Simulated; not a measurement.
# Rb4H4O4, r2SCAN: a self-consistent calculation at fixed positions

Program: an electronic-structure code (development build), plane waves with its own PAW datasets. The cell is a known structure type with other elements put in, then strained and with its atoms displaced. It was generated, and needn't be a real material.

## Input

Lengths are in Å, energies in eV and positions fractional. Keys for the starting density, mixing and convergence are left out.

```yaml
crystal:
  lattice:
    - [6.332551, 0.058976, 0.103702]
    - [0.039384, 4.059738, 0.01948]
    - [-2.754938, 0.008935, 7.578634]
  atoms:
    - { symbol: Rb, position: [0.767726, 0.261054, 0.060623] }
    - { symbol: Rb, position: [0.739912, 0.763159, 0.443479] }
    - { symbol: Rb, position: [0.24108, 0.75538, 0.945821] }
    - { symbol: Rb, position: [0.261658, 0.235624, 0.556664] }
    - { symbol: H, position: [0.307104, 0.139665, 0.237502] }
    - { symbol: H, position: [0.19292, 0.641865, 0.268442] }
    - { symbol: H, position: [0.69957, 0.86658, 0.761246] }
    - { symbol: H, position: [0.806493, 0.361949, 0.744244] }
    - { symbol: O, position: [0.443789, 0.264009, 0.210281] }
    - { symbol: O, position: [0.051459, 0.762574, 0.286773] }
    - { symbol: O, position: [0.555918, 0.733183, 0.784866] }
    - { symbol: O, position: [0.944646, 0.23882, 0.711715] }
kpoints:
  mp_grid: { grid: [3, 5, 3], shift: [0.5, 0.0, 0.0] }
magnetization:
  spin_polarized: false
scf:
  occupations: { method: fermi_dirac }
  lower_state_search: "off"
hamiltonian:
  pseudopotentials: { kind: paw }
  xc: r2scan
basis:
  ecutwfc: 500
```

## Result

- Free energy: -15455.1076 eV per cell, -1287.9256 eV per atom (its zero depends on the PAW datasets)
- Energy extrapolated to zero smearing: -15455.1076 eV per cell
- Valence electrons: 64
- k-points at the start of the run: 23
- Spin: not polarised

Electrons near each atom are the smooth valence density's integral over a sphere (radii in Å: Rb 1.40, H 0.66, O 0.95). The spheres may overlap, only waves up to 11 Å⁻¹ are summed, and the values aren't ionic charges.

| Atom | Electrons |
|---|---|
| Rb 1 | 7.49 |
| Rb 2 | 7.50 |
| Rb 3 | 7.49 |
| Rb 4 | 7.49 |
| H 5 | 0.81 |
| H 6 | 0.86 |
| H 7 | 0.74 |
| H 8 | 0.79 |
| O 9 | 5.69 |
| O 10 | 5.72 |
| O 11 | 5.66 |
| O 12 | 5.68 |

Long-wave Fourier components of the smooth valence density, as the integral over the cell of the density times exp(-iG·r), in electrons:

| h k l | d, Å | Re | Im |
|---|---|---|---|
| 0 0 1 | 7.622 | -0.05 | -0.24 |
| 1 0 0 | 5.986 | 0.32 | 0.12 |
| 1 0 -1 | 5.696 | -2.32 | 0.05 |
| 1 0 1 | 4.102 | -4.74 | -0.40 |
| 0 1 0 | 4.059 | 0.57 | 0.00 |
| 1 0 -2 | 3.831 | 0.03 | -0.52 |
| 0 0 2 | 3.811 | -4.86 | -0.62 |
| 0 1 1 | 3.596 | -1.25 | 0.00 |
| 0 1 -1 | 3.569 | -1.21 | -0.15 |
| 1 1 0 | 3.393 | 0.80 | -0.69 |
| 1 -1 0 | 3.327 | 1.06 | -0.42 |
| 1 1 -1 | 3.327 | -2.27 | -0.56 |
| 1 -1 -1 | 3.285 | 1.95 | -0.43 |
| 2 0 -1 | 3.159 | -0.31 | 0.45 |

This state isn't known to be the ground state.
